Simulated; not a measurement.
# C4O8, PBEsol: a self-consistent calculation at fixed positions

Program: an electronic-structure code (development build), plane waves with its own PAW datasets. The cell matches entry 1010496 of the Crystallography Open Database, at 1.000 times its volume per atom.

## Input

Lengths are in Å, energies in eV and positions fractional. Keys for the starting density, mixing and convergence are left out.

```yaml
crystal:
  lattice:
    - [5.63, 0.0, 0.0]
    - [0.0, 5.63, 0.0]
    - [0.0, 0.0, 5.63]
  atoms:
    - { symbol: C, position: [0.0, 0.0, 0.0] }
    - { symbol: C, position: [0.5, 0.0, 0.5] }
    - { symbol: C, position: [0.5, 0.5, 0.0] }
    - { symbol: C, position: [0.0, 0.5, 0.5] }
    - { symbol: O, position: [0.1083, 0.1083, 0.1083] }
    - { symbol: O, position: [0.3917, 0.8917, 0.6083] }
    - { symbol: O, position: [0.6083, 0.3917, 0.8917] }
    - { symbol: O, position: [0.8917, 0.6083, 0.3917] }
    - { symbol: O, position: [0.8917, 0.8917, 0.8917] }
    - { symbol: O, position: [0.6083, 0.1083, 0.3917] }
    - { symbol: O, position: [0.3917, 0.6083, 0.1083] }
    - { symbol: O, position: [0.1083, 0.3917, 0.6083] }
kpoints:
  mp_grid: { grid: [3, 3, 3], shift: [0.5, 0.5, 0.5] }
magnetization:
  spin_polarized: false
scf:
  occupations: { method: fermi_dirac }
  lower_state_search: "off"
hamiltonian:
  pseudopotentials: { kind: paw }
  xc: pbesol
basis:
  ecutwfc: 420
```

## Result

- Free energy: -5462.4073 eV per cell, -455.2006 eV per atom (its zero depends on the PAW datasets)
- Energy extrapolated to zero smearing: -5462.4073 eV per cell
- Valence electrons: 64
- k-points at the start of the run: 4
- Spin: not polarised

Electrons near each atom are the smooth valence density's integral over a sphere (radii in Å: C 1.06, O 0.95). The spheres may overlap, only waves up to 11 Å⁻¹ are summed, and the values aren't ionic charges.

| Atom | Electrons |
|---|---|
| C 1 | 7.26 |
| C 2 | 7.26 |
| C 3 | 7.26 |
| C 4 | 7.26 |
| O 5 | 6.25 |
| O 6 | 6.25 |
| O 7 | 6.25 |
| O 8 | 6.25 |
| O 9 | 6.25 |
| O 10 | 6.25 |
| O 11 | 6.25 |
| O 12 | 6.25 |

Long-wave Fourier components of the smooth valence density, as its integral over the cell times exp(-iG·r), in electrons:

| h k l | d, Å | Re | Im |
|---|---|---|---|
| 1 1 1 | 3.251 | 26.3 | 0.00 |
| 1 1 -1 | 3.251 | 26.3 | 0.00 |
| 1 -1 1 | 3.251 | 26.3 | 0.00 |
| 1 -1 -1 | 3.251 | 26.3 | 0.00 |
| 0 0 2 | 2.815 | 14.8 | 0.00 |
| 0 2 0 | 2.815 | 14.8 | 0.00 |
| 2 0 0 | 2.815 | 14.8 | 0.00 |
| 0 2 1 | 2.518 | -19.3 | 0.00 |
| 0 2 -1 | 2.518 | 19.3 | 0.00 |
| 1 0 2 | 2.518 | -19.3 | 0.00 |
| 1 0 -2 | 2.518 | 19.3 | 0.00 |
| 2 1 0 | 2.518 | -19.3 | 0.00 |
| 2 -1 0 | 2.518 | 19.3 | 0.00 |
| 1 1 2 | 2.298 | -13.8 | 0.00 |

This state isn't known to be the ground state.
